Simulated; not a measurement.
# NiHo, a composed functional: a self-consistent calculation at fixed positions

Program: an electronic-structure code (development build), plane waves with its own PAW datasets. The cell is a known structure type with other elements put in, at an estimated volume. It was generated, and needn't be a real material.

## Input

Lengths are in Å, energies in eV and positions fractional. Keys for the starting density, mixing and convergence are left out.

```yaml
crystal:
  lattice:
    - [3.393013, 0.0, 0.0]
    - [0.0, 3.393013, 0.0]
    - [0.0, 0.0, 3.393013]
  atoms:
    - { symbol: Ni, position: [0.0, 0.0, 0.0] }
    - { symbol: Ho, position: [0.5, 0.5, 0.5] }
kpoints:
  mp_grid: { grid: [3, 3, 3], shift: [0, 0, 0] }
magnetization:
  spin_polarized: false
scf:
  occupations: { method: fermi_dirac }
hamiltonian:
  pseudopotentials: { kind: paw }
  xc: { exchange: pbe, correlation: pbe, exx: { coeff: 0.13 } }
basis:
  ecutwfc: 420
```

## Result

The hybrid ran on the mesh above. Its free energy and density were then corrected to a 5×5×5 mesh, by adding the change that a PBE run showed between the two meshes.

- Free energy: -17153.1639 eV per cell, -8576.5820 eV per atom (its zero depends on the PAW datasets)
- Valence electrons: 39
- Spin: not polarised

Electrons near each atom are the smooth valence density's integral over a sphere (radii in Å: Ni 1.38, Ho 1.40). The spheres may overlap, only waves up to 11 Å⁻¹ are summed, and the values aren't ionic charges.

| Atom | Electrons |
|---|---|
| Ni 1 | 17.51 |
| Ho 2 | 18.93 |

Long-wave Fourier components of the smooth valence density, as the integral over the cell of the density times exp(-iG·r), in electrons:

| h k l | d, Å | Re | Im |
|---|---|---|---|
| 0 0 1 | 3.393 | -0.20 | 0.00 |
| 0 1 0 | 3.393 | -0.20 | 0.00 |
| 1 0 0 | 3.393 | -0.16 | 0.00 |
| 0 1 1 | 2.399 | 23.4 | 0.00 |
| 0 1 -1 | 2.399 | 23.4 | 0.00 |
| 1 0 1 | 2.399 | 23.4 | 0.00 |
| 1 0 -1 | 2.399 | 23.4 | 0.00 |
| 1 1 0 | 2.399 | 23.4 | 0.00 |
| 1 -1 0 | 2.399 | 23.4 | 0.00 |
| 1 1 1 | 1.959 | 1.07 | 0.00 |
| 1 1 -1 | 1.959 | 1.07 | 0.00 |
| 1 -1 1 | 1.959 | 1.06 | 0.00 |
| 1 -1 -1 | 1.959 | 1.07 | 0.00 |
| 0 0 2 | 1.696 | 16.5 | 0.00 |

A later search on this cell and these settings reached a state 238 meV per atom lower, so the state above isn't the ground state. Spin polarisation was switched off, and a magnetic state may lie much lower.
